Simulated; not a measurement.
# INBi2O4, a composed functional: a self-consistent calculation at fixed positions

Program: an electronic-structure code (development build), plane waves with its own PAW datasets. The cell is a known structure type with other elements put in, then strained and with its atoms displaced. It was generated, and needn't be a real material.

## Input

Lengths are in Å, energies in eV and positions fractional. Keys for the starting density, mixing and convergence are left out.

```yaml
crystal:
  lattice:
    - [3.7981, 0.000502, 0.007634]
    - [0.000502, 3.791729, 0.020108]
    - [0.018809, 0.049547, 9.572584]
  atoms:
    - { symbol: I, position: [0.999908, 0.987909, 0.493911] }
    - { symbol: "N", position: [0.025424, 0.013611, 0.993501] }
    - { symbol: Bi, position: [0.533423, 0.527797, 0.742795] }
    - { symbol: Bi, position: [0.485558, 0.488128, 0.245178] }
    - { symbol: O, position: [0.502364, 0.022097, 0.852565] }
    - { symbol: O, position: [0.971096, 0.486513, 0.868469] }
    - { symbol: O, position: [0.519218, 0.980824, 0.1322] }
    - { symbol: O, position: [0.993795, 0.493326, 0.134596] }
kpoints:
  mp_grid: { grid: [5, 5, 2], shift: [0.5, 0.0, 0.0] }
magnetization:
  spin_polarized: false
scf:
  occupations: { method: fermi_dirac }
  lower_state_search: "off"
hamiltonian:
  pseudopotentials: { kind: paw }
  xc:
    exchange: { pbe: { weight: 1.0, kappa: 0.782, mu: 0.1187 } }
    correlation: { pbe: { weight: 1.0, beta: 0.0713 } }
basis:
  ecutwfc: 420
```

## Result

- Free energy: -34441.8044 eV per cell, -4305.2256 eV per atom (its zero depends on the PAW datasets)
- Energy extrapolated to zero smearing: -34441.7540 eV per cell
- Valence electrons: 76
- k-points at the start of the run: 26
- Spin: not polarised

Electrons near each atom are the smooth valence density's integral over a sphere (radii in Å: I 1.40, N 1.02, Bi 1.40, O 0.95). The spheres may overlap, only waves up to 11 Å⁻¹ are summed, and the values aren't ionic charges.

| Atom | Electrons |
|---|---|
| I 1 | 15.08 |
| N 2 | 3.89 |
| Bi 3 | 12.87 |
| Bi 4 | 12.86 |
| O 5 | 5.50 |
| O 6 | 5.47 |
| O 7 | 5.48 |
| O 8 | 5.49 |

Long-wave Fourier components of the smooth valence density, as its integral over the cell times exp(-iG·r), in electrons:

| h k l | d, Å | Re | Im |
|---|---|---|---|
| 0 0 1 | 9.572 | 3.84 | -0.15 |
| 0 0 2 | 4.786 | -7.60 | -0.49 |
| 1 0 0 | 3.798 | -3.45 | 2.32 |
| 0 1 0 | 3.792 | -3.49 | 0.85 |
| 0 1 1 | 3.538 | -9.21 | -1.46 |
| 1 0 1 | 3.535 | -10.3 | -0.09 |
| 1 0 -1 | 3.526 | -4.74 | 1.10 |
| 0 1 -1 | 3.513 | -6.96 | -1.85 |
| 0 0 3 | 3.191 | -22.2 | -1.70 |
| 0 1 2 | 2.987 | 29.1 | 1.97 |
| 1 0 2 | 2.981 | 29.0 | 0.72 |
| 1 0 -2 | 2.969 | 28.9 | -3.68 |
| 0 1 -2 | 2.957 | 26.1 | -2.02 |
| 1 1 0 | 2.684 | 8.89 | -2.17 |

This state isn't known to be the ground state.
